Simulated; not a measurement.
# Zn2Ba2Y2, r2SCAN: a self-consistent calculation at fixed positions

Program: an electronic-structure code (development build), plane waves with its own PAW datasets. The cell is a known structure type with other elements put in, at an estimated volume. It was generated, and needn't be a real material.

## Input

Lengths are in Å, energies in eV and positions fractional. Keys for the starting density, mixing and convergence are left out.

```yaml
crystal:
  lattice:
    - [2.418279, 4.188578, 0.0]
    - [-2.418279, 4.188578, 0.0]
    - [0.0, 0.0, 8.930983]
  atoms:
    - { symbol: Zn, position: [0.3333, 0.3334, 0.75] }
    - { symbol: Zn, position: [0.6666, 0.6667, 0.25] }
    - { symbol: Ba, position: [0.3333, 0.3334, 0.25] }
    - { symbol: Ba, position: [0.6666, 0.6667, 0.75] }
    - { symbol: "Y", position: [0.0, 0.0, 0.0] }
    - { symbol: "Y", position: [0.0, 0.0, 0.5] }
kpoints:
  mp_grid: { grid: [4, 4, 2], shift: [0.0, 0.0, 0.5] }
magnetization:
  spin_polarized: false
scf:
  occupations: { method: cold, width: 0.0414 }
  lower_state_search: "off"
hamiltonian:
  pseudopotentials: { kind: paw }
  xc: r2scan
basis:
  ecutwfc: 500
```

## Result

- Free energy: -26296.9420 eV per cell, -4382.8237 eV per atom (its zero depends on the PAW datasets)
- Energy extrapolated to zero smearing: -26296.9399 eV per cell
- Valence electrons: 66
- k-points at the start of the run: 7
- Spin: not polarised

Electrons near each atom are the smooth valence density's integral over a sphere (radii in Å: Zn 1.40, Ba 1.40, Y 1.40). The spheres may overlap, only waves up to 11 Å⁻¹ are summed, and the values aren't ionic charges.

| Atom | Electrons |
|---|---|
| Zn 1 | 11.31 |
| Zn 2 | 11.31 |
| Ba 3 | 7.59 |
| Ba 4 | 7.59 |
| Y 5 | 8.75 |
| Y 6 | 8.75 |

Long-wave Fourier components of the smooth valence density, as its integral over the cell times exp(-iG·r), in electrons:

| h k l | d, Å | Re | Im |
|---|---|---|---|
| 0 0 2 | 4.465 | -17.5 | 0.00 |
| 0 1 0 | 4.189 | -1.14 | 0.00 |
| 1 0 0 | 4.189 | -1.14 | 0.00 |
| 1 1 0 | 4.189 | -1.13 | 0.00 |
| 0 1 1 | 3.792 | 8.13 | 0.00 |
| 0 1 -1 | 3.792 | -8.13 | 0.00 |
| 1 0 1 | 3.792 | 8.13 | 0.00 |
| 1 0 -1 | 3.792 | -8.13 | 0.00 |
| 1 1 1 | 3.792 | -8.13 | 0.00 |
| 1 1 -1 | 3.792 | 8.13 | 0.00 |
| 0 1 2 | 3.055 | 22.3 | 0.00 |
| 0 1 -2 | 3.055 | 22.3 | 0.00 |
| 1 0 2 | 3.055 | 22.3 | 0.00 |
| 1 0 -2 | 3.055 | 22.3 | 0.00 |

This state isn't known to be the ground state.
